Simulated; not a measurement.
# Y2Cl12Li2Cs4, a composed functional: a self-consistent calculation at fixed positions

Program: an electronic-structure code (development build), plane waves with its own PAW datasets. The cell is disordered. It was generated, and needn't be a real material.

## Input

Lengths are in Å, energies in eV and positions fractional. Keys for the starting density, mixing and convergence are left out.

```yaml
crystal:
  lattice:
    - [8.71128, 0.232665, 0.773887]
    - [1.545482, 7.002589, -0.405961]
    - [0.148724, 1.316641, 9.815415]
  atoms:
    - { symbol: "Y", position: [0.25839, 0.579431, 0.349903] }
    - { symbol: "Y", position: [0.868547, 0.77121, 0.500173] }
    - { symbol: Cl, position: [0.828723, 0.055488, 0.871989] }
    - { symbol: Cl, position: [0.547096, 0.54838, 0.150601] }
    - { symbol: Cl, position: [0.402009, 0.878291, 0.193904] }
    - { symbol: Cl, position: [0.069698, 0.388506, 0.562326] }
    - { symbol: Cl, position: [0.068668, 0.415227, 0.171205] }
    - { symbol: Cl, position: [0.775839, 0.458635, 0.367991] }
    - { symbol: Cl, position: [0.381705, 0.310098, 0.122465] }
    - { symbol: Cl, position: [0.816183, 0.276813, 0.047318] }
    - { symbol: Cl, position: [0.660209, 0.85229, 0.060995] }
    - { symbol: Cl, position: [0.226537, 0.153569, 0.297137] }
    - { symbol: Cl, position: [0.634529, 0.789041, 0.308087] }
    - { symbol: Cl, position: [0.632358, 0.891401, 0.816951] }
    - { symbol: Li, position: [0.083852, 0.0402, 0.522835] }
    - { symbol: Li, position: [0.64393, 0.144555, 0.231077] }
    - { symbol: Cs, position: [0.979323, 0.585355, 0.860558] }
    - { symbol: Cs, position: [0.455762, 0.105506, 0.548229] }
    - { symbol: Cs, position: [0.527996, 0.476911, 0.824439] }
    - { symbol: Cs, position: [0.210619, 0.009028, 0.924887] }
kpoints:
  mp_grid: { grid: [2, 3, 2], shift: [0.0, 0.0, 0.5] }
magnetization:
  spin_polarized: false
scf:
  occupations: { method: fermi_dirac }
  lower_state_search: "off"
hamiltonian:
  pseudopotentials: { kind: paw }
  xc: { exchange: { b88: 0.72, slater: 0.28 }, correlation: pbesol }
basis:
  ecutwfc: 420
```

## Result

- Free energy: -43443.6278 eV per cell, -2172.1814 eV per atom (its zero depends on the PAW datasets)
- Energy extrapolated to zero smearing: -43443.4425 eV per cell
- Valence electrons: 148
- k-points at the start of the run: 6
- Spin: not polarised

Electrons near each atom are the smooth valence density's integral over a sphere (radii in Å: Y 1.40, Cl 1.28, Li 1.40, Cs 1.40). The spheres may overlap, only waves up to 11 Å⁻¹ are summed, and the values aren't ionic charges.

| Atom | Electrons |
|---|---|
| Y 1 | 8.63 |
| Y 2 | 8.68 |
| Cl 3 | 6.22 |
| Cl 4 | 6.22 |
| Cl 5 | 6.29 |
| Cl 6 | 6.20 |
| Cl 7 | 6.21 |
| Cl 8 | 6.16 |
| Cl 9 | 6.28 |
| Cl 10 | 6.18 |
| Cl 11 | 6.28 |
| Cl 12 | 6.26 |
| Cl 13 | 6.30 |
| Cl 14 | 6.22 |
| Li 15 | 2.50 |
| Li 16 | 2.48 |
| Cs 17 | 6.70 |
| Cs 18 | 6.70 |
| Cs 19 | 6.68 |
| Cs 20 | 6.68 |

Long-wave Fourier components of the smooth valence density, as its integral over the cell times exp(-iG·r), in electrons:

| h k l | d, Å | Re | Im |
|---|---|---|---|
| 0 0 1 | 9.834 | 8.96 | -21.9 |
| 1 0 0 | 8.468 | -7.38 | 6.38 |
| 0 1 0 | 6.971 | -4.60 | 1.74 |
| 1 0 1 | 6.726 | -20.8 | 18.1 |
| 1 0 -1 | 6.147 | 0.90 | -3.71 |
| 1 1 0 | 6.112 | -24.5 | -3.59 |
| 0 1 1 | 5.837 | 3.23 | 5.65 |
| 0 1 -1 | 5.548 | 5.30 | -16.6 |
| 1 1 1 | 5.475 | 2.24 | -2.28 |
| 1 1 -1 | 4.947 | 21.7 | -10.9 |
| 0 0 2 | 4.917 | -0.08 | 9.96 |
| 1 -1 0 | 4.863 | 4.41 | 8.78 |
| 1 0 2 | 4.431 | 11.0 | 14.4 |
| 1 -1 1 | 4.385 | 4.85 | 8.53 |

This state isn't known to be the ground state.
